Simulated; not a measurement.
# P2Sr2Ag2Ca2Cl2F2, a composed functional: a self-consistent calculation at fixed positions

Program: an electronic-structure code (development build), plane waves with its own PAW datasets. The cell is a stack of two films. It was generated, and needn't be a real material.

## Input

Lengths are in Å, energies in eV and positions fractional. Keys for the starting density, mixing and convergence are left out.

```yaml
crystal:
  lattice:
    - [4.199231, 0.036781, -0.022668]
    - [-1.149086, -3.848905, 0.02889]
    - [-0.084308, -0.091578, 15.335118]
  atoms:
    - { symbol: P, position: [0.718978, 0.293046, 0.498066] }
    - { symbol: P, position: [0.410725, 0.662109, 0.205375] }
    - { symbol: Sr, position: [0.037418, 0.984068, 0.3537] }
    - { symbol: Sr, position: [0.040131, 0.013455, 0.075181] }
    - { symbol: Ag, position: [0.742823, 0.312565, 0.192321] }
    - { symbol: Ag, position: [0.388821, 0.627951, 0.496663] }
    - { symbol: Ca, position: [0.955697, 0.849764, 0.853874] }
    - { symbol: Ca, position: [0.42153, 0.286575, 0.681042] }
    - { symbol: Cl, position: [0.923779, 0.812586, 0.625087] }
    - { symbol: Cl, position: [0.445109, 0.312728, 0.915039] }
    - { symbol: F, position: [0.943396, 0.344416, 0.772517] }
    - { symbol: F, position: [0.447503, 0.811939, 0.766077] }
kpoints:
  mp_grid: { grid: [5, 5, 2], shift: [0.0, 0.5, 0.5] }
magnetization:
  spin_polarized: false
scf:
  occupations: { method: fermi_dirac }
  lower_state_search: "off"
hamiltonian:
  pseudopotentials: { kind: paw }
  xc: { exchange: pbe, correlation: pbe }
basis:
  ecutwfc: 420
```

## Result

- Free energy: -31201.8755 eV per cell, -2600.1563 eV per atom (its zero depends on the PAW datasets)
- Energy extrapolated to zero smearing: -31201.8011 eV per cell
- Valence electrons: 116
- k-points at the start of the run: 25
- Spin: not polarised

Electrons near each atom are the smooth valence density's integral over a sphere (radii in Å: P 1.39, Sr 1.40, Ag 1.40, Ca 1.40, Cl 1.28, F 0.96). The spheres may overlap, only waves up to 11 Å⁻¹ are summed, and the values aren't ionic charges.

| Atom | Electrons |
|---|---|
| P 1 | 4.63 |
| P 2 | 4.62 |
| Sr 3 | 8.03 |
| Sr 4 | 8.13 |
| Ag 5 | 18.34 |
| Ag 6 | 18.27 |
| Ca 7 | 8.50 |
| Ca 8 | 8.51 |
| Cl 9 | 6.33 |
| Cl 10 | 6.29 |
| F 11 | 6.72 |
| F 12 | 6.72 |

Long-wave Fourier components of the smooth valence density, as its integral over the cell times exp(-iG·r), in electrons:

| h k l | d, Å | Re | Im |
|---|---|---|---|
| 0 0 1 | 15.334 | -8.35 | 4.00 |
| 0 0 2 | 7.667 | -10.4 | -7.74 |
| 0 0 3 | 5.111 | -29.9 | -3.07 |
| 1 0 0 | 4.013 | -3.02 | 3.02 |
| 1 0 -1 | 3.889 | 1.54 | 14.3 |
| 1 0 1 | 3.876 | 23.3 | 6.91 |
| 0 1 0 | 3.838 | -4.85 | -3.77 |
| 0 0 4 | 3.833 | 9.93 | 11.3 |
| 0 1 1 | 3.734 | 0.26 | -12.9 |
| 0 1 -1 | 3.713 | 19.6 | -13.9 |
| 1 0 -2 | 3.566 | -15.3 | -20.9 |
| 1 0 2 | 3.545 | 1.02 | -10.8 |
| 0 1 2 | 3.449 | -13.9 | 20.7 |
| 0 1 -2 | 3.416 | 7.16 | 9.39 |

This state isn't known to be the ground state.
